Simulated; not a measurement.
# V2Cl4, r2SCAN: a self-consistent calculation at fixed positions

Program: an electronic-structure code (development build), plane waves with its own PAW datasets. The cell is a known structure type with other elements put in, at an estimated volume. It was generated, and needn't be a real material.

## Input

Lengths are in Å, energies in eV and positions fractional. Keys for the starting density, mixing and convergence are left out.

```yaml
crystal:
  lattice:
    - [5.99689229, 0.0, 0.0]
    - [0.0, 5.99689229, 0.0]
    - [0.0, 0.0, 3.9420672]
  atoms:
    - { symbol: V, position: [0.0, 0.0, 0.0], spin: 3.0 }
    - { symbol: V, position: [0.5, 0.5, 0.5], spin: 3.0 }
    - { symbol: Cl, position: [0.304, 0.304, 0.0] }
    - { symbol: Cl, position: [0.696, 0.696, 0.0] }
    - { symbol: Cl, position: [0.804, 0.196, 0.5] }
    - { symbol: Cl, position: [0.196, 0.804, 0.5] }
kpoints:
  mp_grid: { grid: [3, 3, 5], shift: [0.5, 0.5, 0.5] }
magnetization:
  spin_polarized: true
scf:
  occupations: { method: fermi_dirac, width: 0.0141 }
hamiltonian:
  pseudopotentials: { kind: paw }
  xc: r2scan
basis:
  ecutwfc: 500
```

## Result

- Free energy: -10177.9646 eV per cell, -1696.3274 eV per atom (its zero depends on the PAW datasets)
- Energy extrapolated to zero smearing: -10177.9646 eV per cell
- Valence electrons: 54
- k-points at the start of the run: 9
- Spin: collinear
- Total spin moment of the cell: about 6.0 μB

Electrons near each atom are the smooth valence density's integral over a sphere (radii in Å: V 1.40, Cl 1.28). The spheres may overlap, only waves up to 11 Å⁻¹ are summed, and the values aren't ionic charges. The spin moments are the program's own, from other spheres that don't overlap.

| Atom | Electrons | Spin moment, μB |
|---|---|---|
| V 1 | 11.71 | 2.58 |
| V 2 | 11.71 | 2.58 |
| Cl 3 | 6.26 | 0.00 |
| Cl 4 | 6.26 | 0.00 |
| Cl 5 | 6.26 | 0.00 |
| Cl 6 | 6.26 | 0.00 |

Long-wave Fourier components of the smooth valence density, as the integral over the cell of the density times exp(-iG·r), in electrons:

| h k l | d, Å | Re | Im |
|---|---|---|---|
| 1 1 0 | 4.240 | 22.1 | 0.00 |
| 1 -1 0 | 4.240 | 22.1 | 0.00 |
| 0 1 1 | 3.294 | 12.3 | 0.00 |
| 0 1 -1 | 3.294 | 12.3 | 0.00 |
| 1 0 1 | 3.294 | 12.3 | 0.00 |
| 1 0 -1 | 3.294 | 12.3 | 0.00 |
| 0 2 0 | 2.998 | 5.85 | 0.00 |
| 2 0 0 | 2.998 | 5.85 | 0.00 |
| 1 1 1 | 2.887 | -11.8 | 0.00 |
| 1 1 -1 | 2.887 | -11.8 | 0.00 |
| 1 -1 1 | 2.887 | 11.8 | 0.00 |
| 1 -1 -1 | 2.887 | 11.8 | 0.00 |
| 1 2 0 | 2.682 | 6.97 | 0.00 |
| 1 -2 0 | 2.682 | -6.97 | 0.00 |

This state isn't known to be the ground state.
